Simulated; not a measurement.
# ScBi, BLYP: a self-consistent calculation at fixed positions

Program: an electronic-structure code (development build), plane waves with its own PAW datasets. The cell is a known structure type with other elements put in, then strained and with its atoms displaced. It was generated, and needn't be a real material.

## Input

Lengths are in Å, energies in eV and positions fractional. Keys for the starting density, mixing and convergence are left out.

```yaml
crystal:
  lattice:
    - [3.838921, -0.01339, 0.005258]
    - [-0.01339, 3.777615, -0.000462]
    - [0.005258, -0.000462, 3.831536]
  atoms:
    - { symbol: Sc, position: [0.982652, 0.031003, 0.918571] }
    - { symbol: Bi, position: [0.518546, 0.532051, 0.54412] }
kpoints:
  mp_grid: { grid: [5, 5, 5], shift: [0.5, 0.5, 0.0] }
magnetization:
  spin_polarized: false
scf:
  occupations: { method: fermi_dirac, width: 0.0388 }
  lower_state_search: "off"
hamiltonian:
  pseudopotentials: { kind: paw }
  xc: blyp
basis:
  ecutwfc: 420
```

## Result

- Free energy: -14567.6971 eV per cell, -7283.8485 eV per atom (its zero depends on the PAW datasets)
- Energy extrapolated to zero smearing: -14567.6923 eV per cell
- Valence electrons: 26
- k-points at the start of the run: 63
- Spin: not polarised

Electrons near each atom are the smooth valence density's integral over a sphere (radii in Å: Sc 1.40, Bi 1.40). The spheres may overlap, only waves up to 11 Å⁻¹ are summed, and the values aren't ionic charges.

| Atom | Electrons |
|---|---|
| Sc 1 | 9.44 |
| Bi 2 | 13.02 |

Long-wave Fourier components of the smooth valence density, as its integral over the cell times exp(-iG·r), in electrons:

| h k l | d, Å | Re | Im |
|---|---|---|---|
| 1 0 0 | 3.839 | -2.44 | 2.00 |
| 0 0 1 | 3.832 | -3.05 | 6.51 |
| 0 1 0 | 3.777 | -2.36 | 0.53 |
| 1 0 1 | 2.716 | 11.2 | 0.71 |
| 1 0 -1 | 2.708 | 12.2 | -1.17 |
| 1 -1 0 | 2.702 | 12.4 | 2.32 |
| 0 1 -1 | 2.690 | 11.3 | -3.23 |
| 0 1 1 | 2.690 | 11.6 | -1.38 |
| 1 1 0 | 2.683 | 12.3 | -2.63 |
| 1 -1 1 | 2.210 | -1.80 | 4.38 |
| 1 -1 -1 | 2.206 | -0.21 | -2.77 |
| 1 1 1 | 2.200 | 0.06 | 4.76 |
| 1 1 -1 | 2.196 | -1.22 | -2.41 |
| 2 0 0 | 1.919 | 7.56 | -0.07 |

This state isn't known to be the ground state.
